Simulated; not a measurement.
# SmRh3B2, PBE: a self-consistent calculation at fixed positions

Program: an electronic-structure code (development build), plane waves with its own PAW datasets. The cell is a known structure type with other elements put in, then strained and with its atoms displaced. It was generated, and needn't be a real material.

## Input

Lengths are in Å, energies in eV and positions fractional. Keys for the starting density, mixing and convergence are left out.

```yaml
crystal:
  lattice:
    - [5.350171, -0.085229, 0.00978]
    - [-2.748896, 4.713324, -0.008008]
    - [0.005579, -0.002054, 3.01581]
  atoms:
    - { symbol: Sm, position: [0.921522, 0.953249, 0.018876] }
    - { symbol: Rh, position: [0.51736, 0.947737, 0.501402] }
    - { symbol: Rh, position: [0.512816, 0.51811, 0.449778] }
    - { symbol: Rh, position: [0.017662, 0.480934, 0.468446] }
    - { symbol: B, position: [0.34585, 0.667236, 0.993648] }
    - { symbol: B, position: [0.662133, 0.321303, 0.05208] }
kpoints:
  mp_grid: { grid: [4, 4, 6], shift: [0.0, 0.0, 0.5] }
magnetization:
  spin_polarized: false
scf:
  occupations: { method: fermi_dirac }
  lower_state_search: "off"
hamiltonian:
  pseudopotentials: { kind: paw }
  xc: pbe
basis:
  ecutwfc: 420
```

## Result

- Free energy: -27761.8245 eV per cell, -4626.9708 eV per atom (its zero depends on the PAW datasets)
- Energy extrapolated to zero smearing: -27761.4631 eV per cell
- Valence electrons: 73
- k-points at the start of the run: 48
- Spin: not polarised

Electrons near each atom are the smooth valence density's integral over a sphere (radii in Å: Sm 1.40, Rh 1.40, B 1.15). The spheres may overlap, only waves up to 11 Å⁻¹ are summed, and the values aren't ionic charges.

| Atom | Electrons |
|---|---|
| Sm 1 | 14.15 |
| Rh 2 | 17.14 |
| Rh 3 | 17.06 |
| Rh 4 | 16.80 |
| B 5 | 3.63 |
| B 6 | 3.01 |

Long-wave Fourier components of the smooth valence density, as its integral over the cell times exp(-iG·r), in electrons:

| h k l | d, Å | Re | Im |
|---|---|---|---|
| 1 -1 0 | 4.706 | -2.51 | 12.1 |
| 0 1 0 | 4.669 | -4.94 | 7.87 |
| 1 0 0 | 4.579 | -5.57 | 6.82 |
| 0 0 1 | 3.016 | -20.1 | -6.88 |
| 1 -2 0 | 2.728 | 2.48 | 1.11 |
| 2 -1 0 | 2.674 | -2.50 | 3.42 |
| 1 1 0 | 2.654 | -2.12 | 1.35 |
| 1 -1 1 | 2.543 | 14.7 | -6.50 |
| 0 1 -1 | 2.535 | 14.7 | -4.79 |
| 1 -1 -1 | 2.535 | 14.0 | -2.82 |
| 0 1 1 | 2.532 | 14.7 | 3.28 |
| 1 0 1 | 2.522 | 14.6 | 2.97 |
| 1 0 -1 | 2.516 | 13.1 | 2.20 |
| 2 -2 0 | 2.353 | 26.1 | -6.96 |

This state isn't known to be the ground state.
